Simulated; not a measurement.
# F8Ni4, PBE: a self-consistent calculation at fixed positions

Program: an electronic-structure code (development build), plane waves with its own PAW datasets. The cell is a slab in vacuum. It was generated, and needn't be a real material.

## Input

Lengths are in Å, energies in eV and positions fractional. Keys for the starting density, mixing and convergence are left out.

```yaml
crystal:
  lattice:
    - [4.631385, 0.0, 0.0]
    - [0.03964, -3.203033, 0.0]
    - [0.0, 0.0, 25.92080279]
  atoms:
    - { symbol: F, position: [0.282716, 0.027498, 0.34390107] }
    - { symbol: F, position: [0.345667, 0.101317, 0.53653176] }
    - { symbol: F, position: [0.235626, 0.586279, 0.44474125] }
    - { symbol: F, position: [0.305767, 0.688804, 0.62350795] }
    - { symbol: F, position: [0.724545, 0.035631, 0.42767426] }
    - { symbol: F, position: [0.736327, 0.129562, 0.61341735] }
    - { symbol: F, position: [0.78104, 0.577219, 0.32792194] }
    - { symbol: F, position: [0.818881, 0.611869, 0.52088651] }
    - { symbol: Ni, position: [0.037564, 0.04863, 0.48071285] }
    - { symbol: Ni, position: [0.080263, 0.196309, 0.67207806] }
    - { symbol: Ni, position: [0.483877, 0.483806, 0.37913233] }
    - { symbol: Ni, position: [0.583434, 0.611114, 0.57706492] }
kpoints:
  mp_grid: { grid: [4, 6, 1], shift: [0.0, 0.0, 0.0] }
magnetization:
  spin_polarized: false
scf:
  occupations: { method: fermi_dirac }
  lower_state_search: "off"
hamiltonian:
  pseudopotentials: { kind: paw }
  xc: pbe
efield:
  axis: 3
  dipole_correction: true
  amplitude: -0.202
basis:
  ecutwfc: 420
```

## Result

- Free energy: -29815.8195 eV per cell, -2484.6516 eV per atom (its zero depends on the PAW datasets)
- Energy extrapolated to zero smearing: -29815.5110 eV per cell
- Valence electrons: 128
- k-points at the start of the run: 14
- Spin: not polarised

Electrons near each atom are the smooth valence density's integral over a sphere (radii in Å: F 0.96, Ni 1.38). The spheres may overlap, only waves up to 11 Å⁻¹ are summed, and the values aren't ionic charges.

| Atom | Electrons |
|---|---|
| F 1 | 6.55 |
| F 2 | 6.65 |
| F 3 | 6.66 |
| F 4 | 6.70 |
| F 5 | 6.62 |
| F 6 | 6.67 |
| F 7 | 6.50 |
| F 8 | 6.71 |
| Ni 9 | 17.36 |
| Ni 10 | 16.84 |
| Ni 11 | 17.20 |
| Ni 12 | 18.14 |

Long-wave Fourier components of the smooth valence density, as its integral over the cell times exp(-iG·r), in electrons:

| h k l | d, Å | Re | Im |
|---|---|---|---|
| 0 0 1 | 25.921 | -99.0 | 4.18 |
| 0 0 2 | 12.960 | 35.2 | -4.02 |
| 0 0 3 | 8.640 | 15.6 | 0.75 |
| 0 0 4 | 6.480 | -24.9 | 0.70 |
| 0 0 5 | 5.184 | 3.98 | 1.55 |
| 1 0 0 | 4.631 | -4.14 | -4.09 |
| 1 0 1 | 4.559 | 7.95 | 13.5 |
| 1 0 -1 | 4.559 | 1.92 | -11.4 |
| 1 0 2 | 4.361 | -1.00 | -4.40 |
| 1 0 -2 | 4.361 | -4.16 | 13.3 |
| 0 0 6 | 4.320 | 14.9 | -3.40 |
| 1 0 3 | 4.082 | -21.6 | -16.3 |
| 1 0 -3 | 4.082 | 1.53 | 4.75 |
| 1 0 4 | 3.768 | 46.9 | 29.5 |

This state isn't known to be the ground state.
